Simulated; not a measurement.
# PdMn3N, B3LYP5: a self-consistent calculation at fixed positions

Program: an electronic-structure code (development build), plane waves with its own PAW datasets. The cell is strained, with displaced atoms. It was generated, and needn't be a real material.

## Input

Lengths are in Å, energies in eV and positions fractional. Keys for the starting density, mixing and convergence are left out.

```yaml
crystal:
  lattice:
    - [3.997812, 0.019123, 0.00147]
    - [0.019123, 4.065005, 0.002432]
    - [0.00147, 0.002432, 4.029704]
  atoms:
    - { symbol: Pd, position: [0.995913, 0.029257, 0.02476], spin: 1.0 }
    - { symbol: Mn, position: [0.052961, 0.543413, 0.454267], spin: 4.5 }
    - { symbol: Mn, position: [0.484649, 0.939306, 0.45204], spin: 4.5 }
    - { symbol: Mn, position: [0.442442, 0.484912, 0.990343], spin: 4.5 }
    - { symbol: "N", position: [0.501344, 0.524733, 0.46999] }
kpoints:
  mp_grid: { grid: [5, 5, 5], shift: [0, 0, 0] }
magnetization:
  spin_polarized: true
scf:
  occupations: { method: fermi_dirac }
hamiltonian:
  pseudopotentials: { kind: paw }
  xc: b3lyp5
basis:
  ecutwfc: 420
```

## Result

- Free energy: -19070.7356 eV per cell, -3814.1471 eV per atom (its zero depends on the PAW datasets)
- Energy extrapolated to zero smearing: -19070.7248 eV per cell
- Valence electrons: 68
- k-points at the start of the run: 63
- Spin: collinear
- Total spin moment of the cell: about 4.0 μB

Electrons near each atom are the smooth valence density's integral over a sphere (radii in Å: Pd 1.40, Mn 1.40, N 1.02). The spheres may overlap, only waves up to 11 Å⁻¹ are summed, and the values aren't ionic charges. The spin moments are the program's own, from other spheres that don't overlap.

| Atom | Electrons | Spin moment, μB |
|---|---|---|
| Pd 1 | 17.47 | 0.11 |
| Mn 2 | 14.96 | -3.09 |
| Mn 3 | 15.13 | 2.93 |
| Mn 4 | 14.63 | 3.46 |
| N 5 | 5.36 | -0.02 |

Long-wave Fourier components of the smooth valence density, as its integral over the cell times exp(-iG·r), in electrons:

| h k l | d, Å | Re | Im |
|---|---|---|---|
| 0 1 0 | 4.065 | -2.51 | 4.66 |
| 0 0 1 | 4.030 | -1.06 | -9.23 |
| 1 0 0 | 3.998 | -1.77 | -8.96 |
| 1 1 0 | 2.864 | 6.24 | 3.20 |
| 0 1 1 | 2.864 | 6.25 | -11.5 |
| 0 1 -1 | 2.860 | 2.79 | -7.98 |
| 1 0 1 | 2.839 | 4.40 | -0.63 |
| 1 0 -1 | 2.837 | 6.33 | 2.20 |
| 1 -1 0 | 2.837 | 4.21 | 8.93 |
| 1 1 1 | 2.336 | 27.9 | 4.79 |
| 1 1 -1 | 2.333 | 28.5 | -0.95 |
| 1 -1 -1 | 2.320 | 29.5 | -2.63 |
| 1 -1 1 | 2.319 | 31.7 | 4.42 |
| 0 2 0 | 2.032 | 28.8 | -0.62 |

This state isn't known to be the ground state.
